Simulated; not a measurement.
# I2O2Br2, PBE: a self-consistent calculation at fixed positions

Program: an electronic-structure code (development build), plane waves with its own PAW datasets. The cell is strained, with displaced atoms. It was generated, and needn't be a real material.

## Input

Lengths are in Å, energies in eV and positions fractional. Keys for the starting density, mixing and convergence are left out.

```yaml
crystal:
  lattice:
    - [4.132552, 0.02483, 0.013626]
    - [0.022144, 3.64685, -0.006901]
    - [0.029106, -0.016528, 8.733206]
  atoms:
    - { symbol: I, position: [0.983639, 0.496809, 0.120439] }
    - { symbol: I, position: [0.4706, 0.064317, 0.89636] }
    - { symbol: O, position: [0.025408, 0.017756, 0.945288] }
    - { symbol: O, position: [0.504607, 0.498191, 0.998594] }
    - { symbol: Br, position: [0.019535, 0.011129, 0.367101] }
    - { symbol: Br, position: [0.467469, 0.526728, 0.656534] }
kpoints:
  mp_grid: { grid: [4, 5, 2], shift: [0.0, 0.5, 0.5] }
magnetization:
  spin_polarized: false
scf:
  occupations: { method: fermi_dirac }
  lower_state_search: "off"
hamiltonian:
  pseudopotentials: { kind: paw }
  xc: pbe
basis:
  ecutwfc: 420
```

## Result

- Free energy: -21717.2490 eV per cell, -3619.5415 eV per atom (its zero depends on the PAW datasets)
- Energy extrapolated to zero smearing: -21717.1770 eV per cell
- Valence electrons: 60
- k-points at the start of the run: 20
- Spin: not polarised

Electrons near each atom are the smooth valence density's integral over a sphere (radii in Å: I 1.40, O 0.95, Br 1.40). The spheres may overlap, only waves up to 11 Å⁻¹ are summed, and the values aren't ionic charges.

| Atom | Electrons |
|---|---|
| I 1 | 15.05 |
| I 2 | 15.68 |
| O 3 | 5.72 |
| O 4 | 5.84 |
| Br 5 | 5.96 |
| Br 6 | 6.08 |

Long-wave Fourier components of the smooth valence density, as its integral over the cell times exp(-iG·r), in electrons:

| h k l | d, Å | Re | Im |
|---|---|---|---|
| 0 0 1 | 8.733 | 27.3 | 1.26 |
| 0 0 2 | 4.367 | 11.0 | 3.07 |
| 1 0 0 | 4.132 | 0.18 | -3.02 |
| 1 0 1 | 3.745 | 1.34 | -20.1 |
| 1 0 -1 | 3.726 | -4.10 | 18.7 |
| 0 1 0 | 3.647 | -1.05 | -4.92 |
| 0 1 -1 | 3.370 | -2.68 | -13.9 |
| 0 1 1 | 3.361 | 1.17 | 5.51 |
| 1 0 2 | 3.011 | 0.79 | -12.0 |
| 1 0 -2 | 2.991 | -5.27 | 10.8 |
| 0 0 3 | 2.911 | 1.45 | 4.12 |
| 0 1 -2 | 2.804 | -2.71 | -26.6 |
| 0 1 2 | 2.794 | 5.63 | 23.5 |
| 1 1 0 | 2.751 | -5.38 | -0.64 |

This state isn't known to be the ground state.
